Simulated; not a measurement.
# V2Te2, PBE: a self-consistent calculation at fixed positions

Program: an electronic-structure code (development build), plane waves with its own PAW datasets. The cell is a known structure type with other elements put in, at an estimated volume. It was generated, and needn't be a real material.

## Input

Lengths are in Å, energies in eV and positions fractional. Keys for the starting density, mixing and convergence are left out.

```yaml
crystal:
  lattice:
    - [2.85848799, 2.85848799, 0.0]
    - [-2.85848799, 2.85848799, 0.0]
    - [0.0, 0.0, 5.71697597]
  atoms:
    - { symbol: V, position: [0.0, 0.0, 0.0], spin: 3.0 }
    - { symbol: V, position: [0.5, 0.5, 0.5], spin: -3.0 }
    - { symbol: Te, position: [0.0, 0.0, 0.5] }
    - { symbol: Te, position: [0.5, 0.5, 0.0] }
kpoints:
  mp_grid: { grid: [5, 5, 3], shift: [0.5, 0.5, 0.5] }
magnetization:
  spin_polarized: true
scf:
  occupations: { method: gaussian, width: 0.0641 }
hamiltonian:
  pseudopotentials: { kind: paw }
  xc: pbe
basis:
  ecutwfc: 420
```

## Result

- Free energy: -19784.7558 eV per cell, -4946.1890 eV per atom (its zero depends on the PAW datasets)
- Energy extrapolated to zero smearing: -19784.7552 eV per cell
- Valence electrons: 58
- k-points at the start of the run: 12
- Spin: collinear
- Total spin moment of the cell: about 0.0 μB

Electrons near each atom are the smooth valence density's integral over a sphere (radii in Å: V 1.40, Te 1.40). The spheres may overlap, only waves up to 11 Å⁻¹ are summed, and the values aren't ionic charges. The spin moments are the program's own, from other spheres that don't overlap.

| Atom | Electrons | Spin moment, μB |
|---|---|---|
| V 1 | 11.89 | 2.46 |
| V 2 | 11.89 | -2.46 |
| Te 3 | 14.26 | 0.01 |
| Te 4 | 14.26 | -0.01 |

Long-wave Fourier components of the smooth valence density, as the integral over the cell of the density times exp(-iG·r), in electrons:

| h k l | d, Å | Re | Im |
|---|---|---|---|
| 0 1 1 | 3.301 | -2.55 | 0.00 |
| 0 1 -1 | 3.301 | -2.55 | 0.00 |
| 1 0 1 | 3.301 | -2.55 | 0.00 |
| 1 0 -1 | 3.301 | -2.55 | 0.00 |
| 1 1 0 | 2.858 | 34.0 | 0.00 |
| 1 -1 0 | 2.858 | 34.0 | 0.00 |
| 0 0 2 | 2.858 | 34.0 | 0.00 |
| 0 2 0 | 2.021 | 23.9 | 0.00 |
| 2 0 0 | 2.021 | 23.9 | 0.00 |
| 1 1 2 | 2.021 | 23.9 | 0.00 |
| 1 1 -2 | 2.021 | 23.9 | 0.00 |
| 1 -1 2 | 2.021 | 23.9 | 0.00 |
| 1 -1 -2 | 2.021 | 23.9 | 0.00 |
| 0 2 2 | 1.650 | 18.0 | 0.00 |

This state isn't known to be the ground state.
